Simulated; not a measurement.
# HSnSrGa, BLYP: a self-consistent calculation at fixed positions

Program: an electronic-structure code (development build), plane waves with its own PAW datasets. The cell is a known structure type with other elements put in, then strained and with its atoms displaced. It was generated, and needn't be a real material.

## Input

Lengths are in Å, energies in eV and positions fractional. Keys for the starting density, mixing and convergence are left out.

```yaml
crystal:
  lattice:
    - [2.175388, 3.759373, -0.024221]
    - [-2.182743, 3.763619, -0.009103]
    - [-0.017858, -0.022728, 5.130619]
  atoms:
    - { symbol: H, position: [0.659084, 0.69826, 0.886989] }
    - { symbol: Sn, position: [0.326475, 0.34031, 0.431344] }
    - { symbol: Sr, position: [0.999361, 0.987109, 0.994828] }
    - { symbol: Ga, position: [0.681981, 0.671999, 0.545681] }
kpoints:
  mp_grid: { grid: [5, 5, 4], shift: [0.5, 0.5, 0.0] }
magnetization:
  spin_polarized: false
scf:
  occupations: { method: fermi_dirac }
  lower_state_search: "off"
hamiltonian:
  pseudopotentials: { kind: paw }
  xc: blyp
basis:
  ecutwfc: 420
```

## Result

- Free energy: -13407.4150 eV per cell, -3351.8537 eV per atom (its zero depends on the PAW datasets)
- Energy extrapolated to zero smearing: -13407.4143 eV per cell
- Valence electrons: 38
- k-points at the start of the run: 51
- Spin: not polarised

Electrons near each atom are the smooth valence density's integral over a sphere (radii in Å: H 0.66, Sn 1.40, Sr 1.40, Ga 1.40). The spheres may overlap, only waves up to 11 Å⁻¹ are summed, and the values aren't ionic charges.

| Atom | Electrons |
|---|---|
| H 1 | 0.69 |
| Sn 2 | 12.56 |
| Sr 3 | 8.05 |
| Ga 4 | 12.28 |

Long-wave Fourier components of the smooth valence density, as its integral over the cell times exp(-iG·r), in electrons:

| h k l | d, Å | Re | Im |
|---|---|---|---|
| 0 0 1 | 5.130 | -13.2 | -0.78 |
| 0 1 0 | 3.774 | -4.57 | 1.97 |
| 1 0 0 | 3.768 | -3.43 | 1.28 |
| 1 1 0 | 3.761 | -5.84 | 0.27 |
| 1 0 -1 | 3.052 | 17.5 | -1.28 |
| 1 1 -1 | 3.046 | 7.96 | 0.40 |
| 0 1 1 | 3.042 | 6.96 | 0.17 |
| 0 1 -1 | 3.038 | 18.4 | -1.17 |
| 1 0 1 | 3.022 | 5.58 | -0.42 |
| 1 1 1 | 3.021 | 18.8 | 0.46 |
| 0 0 2 | 2.565 | 15.4 | 1.68 |
| 1 -1 0 | 2.179 | 16.4 | -0.04 |
| 1 2 0 | 2.175 | 16.3 | -1.19 |
| 2 1 0 | 2.172 | 16.2 | -1.21 |

This state isn't known to be the ground state.
